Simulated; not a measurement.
# Ce2MnN3V2Cl2O2, r2SCAN: a self-consistent calculation at fixed positions

Program: an electronic-structure code (development build), plane waves with its own PAW datasets. The cell is a stack of two films. It was generated, and needn't be a real material.

## Input

Lengths are in Å, energies in eV and positions fractional. Keys for the starting density, mixing and convergence are left out.

```yaml
crystal:
  lattice:
    - [3.358926, 0.01544, -0.018223]
    - [0.890724, 7.151067, -0.01516]
    - [-0.041932, -0.011311, 7.726297]
  atoms:
    - { symbol: Ce, position: [0.654846, 0.951015, 0.381232] }
    - { symbol: Ce, position: [0.272793, 0.64566, 0.094367] }
    - { symbol: Mn, position: [0.954874, 0.292002, 0.237651] }
    - { symbol: "N", position: [0.940307, 0.379055, 0.030942] }
    - { symbol: "N", position: [0.831442, 0.591671, 0.319872] }
    - { symbol: "N", position: [0.1023, 0.005835, 0.176902] }
    - { symbol: V, position: [0.407413, 0.354421, 0.603633] }
    - { symbol: V, position: [0.907315, 0.118625, 0.861664] }
    - { symbol: Cl, position: [0.937269, 0.559092, 0.609103] }
    - { symbol: Cl, position: [0.415544, 0.907234, 0.862012] }
    - { symbol: O, position: [0.904446, 0.198338, 0.601853] }
    - { symbol: O, position: [0.404774, 0.296433, 0.867146] }
kpoints:
  mp_grid: { grid: [5, 3, 3], shift: [0.5, 0.5, 0.0] }
magnetization:
  spin_polarized: false
scf:
  occupations: { method: fermi_dirac }
  lower_state_search: standard
hamiltonian:
  pseudopotentials: { kind: paw }
  xc: r2scan
basis:
  ecutwfc: 500
```

## Result

- Free energy: -27378.7598 eV per cell, -2281.5633 eV per atom (its zero depends on the PAW datasets)
- Energy extrapolated to zero smearing: -27378.4326 eV per cell
- Valence electrons: 106
- k-points at the start of the run: 23
- Spin: not polarised

Electrons near each atom are the smooth valence density's integral over a sphere (radii in Å: Ce 1.40, Mn 1.40, N 1.02, V 1.40, Cl 1.28, O 0.95). The spheres may overlap, only waves up to 11 Å⁻¹ are summed, and the values aren't ionic charges.

| Atom | Electrons |
|---|---|
| Ce 1 | 9.45 |
| Ce 2 | 9.42 |
| Mn 3 | 14.97 |
| N 4 | 4.84 |
| N 5 | 4.70 |
| N 6 | 4.80 |
| V 7 | 12.79 |
| V 8 | 12.48 |
| Cl 9 | 6.51 |
| Cl 10 | 6.50 |
| O 11 | 5.72 |
| O 12 | 5.63 |

Long-wave Fourier components of the smooth valence density, as its integral over the cell times exp(-iG·r), in electrons:

| h k l | d, Å | Re | Im |
|---|---|---|---|
| 0 0 1 | 7.726 | 3.51 | -3.35 |
| 0 1 0 | 7.147 | -1.92 | -26.1 |
| 0 1 -1 | 5.254 | -3.58 | -1.30 |
| 0 1 1 | 5.239 | 13.8 | 4.69 |
| 0 0 2 | 3.863 | -8.40 | -2.61 |
| 0 2 0 | 3.573 | -5.55 | 3.86 |
| 0 1 -2 | 3.402 | -0.68 | -13.6 |
| 0 1 2 | 3.394 | -7.38 | 27.3 |
| 1 0 0 | 3.331 | 15.1 | 3.97 |
| 0 2 -1 | 3.247 | -4.60 | -4.52 |
| 0 2 1 | 3.240 | 0.01 | -5.33 |
| 1 1 0 | 3.179 | 4.67 | -6.80 |
| 1 0 -1 | 3.071 | 1.61 | 5.34 |
| 1 0 1 | 3.047 | 10.1 | -18.9 |

This state isn't known to be the ground state.
